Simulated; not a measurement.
# CsI, PBE: a self-consistent calculation at fixed positions

Program: an electronic-structure code (development build), plane waves with its own PAW datasets. The cell is a known structure type with other elements put in, then strained and with its atoms displaced. It was generated, and needn't be a real material.

## Input

Lengths are in Å, energies in eV and positions fractional. Keys for the starting density, mixing and convergence are left out.

```yaml
crystal:
  lattice:
    - [-0.011573, 3.681688, 3.683182]
    - [3.673903, -0.006128, 3.677737]
    - [3.674599, 3.676938, -0.006824]
  atoms:
    - { symbol: Cs, position: [0.042559, 0.86598, 0.08001] }
    - { symbol: I, position: [0.469807, 0.629417, 0.480561] }
kpoints:
  mp_grid: { grid: [4, 4, 4], shift: [0.0, 0.0, 0.0] }
magnetization:
  spin_polarized: false
scf:
  occupations: { method: tetrahedron }
  lower_state_search: "off"
hamiltonian:
  pseudopotentials: { kind: paw }
  xc: pbe
basis:
  ecutwfc: 420
```

## Result

- Free energy: -13185.6942 eV per cell, -6592.8471 eV per atom (its zero depends on the PAW datasets)
- Valence electrons: 26
- k-points at the start of the run: 36
- Spin: not polarised

Electrons near each atom are the smooth valence density's integral over a sphere (radii in Å: Cs 1.40, I 1.40). The spheres may overlap, only waves up to 11 Å⁻¹ are summed, and the values aren't ionic charges.

| Atom | Electrons |
|---|---|
| Cs 1 | 6.77 |
| I 2 | 15.23 |

Long-wave Fourier components of the smooth valence density, as its integral over the cell times exp(-iG·r), in electrons:

| h k l | d, Å | Re | Im |
|---|---|---|---|
| 1 0 0 | 4.260 | -7.90 | -3.77 |
| 0 0 1 | 4.253 | -8.47 | -3.99 |
| 0 1 0 | 4.252 | -5.54 | 13.2 |
| 1 1 1 | 4.242 | -6.36 | 6.58 |
| 1 1 0 | 3.684 | 13.2 | -4.67 |
| 1 0 1 | 3.682 | 14.4 | 0.72 |
| 0 1 1 | 3.680 | 13.2 | -6.19 |
| 1 0 -1 | 2.608 | 10.9 | 1.09 |
| 1 -1 0 | 2.607 | 5.71 | 5.55 |
| 0 1 -1 | 2.605 | 5.73 | -5.04 |
| 2 1 1 | 2.604 | 10.5 | -3.12 |
| 1 2 1 | 2.599 | 3.53 | -6.86 |
| 1 1 2 | 2.599 | 10.1 | -4.13 |
| 2 1 0 | 2.224 | -5.52 | 3.49 |

This state isn't known to be the ground state.
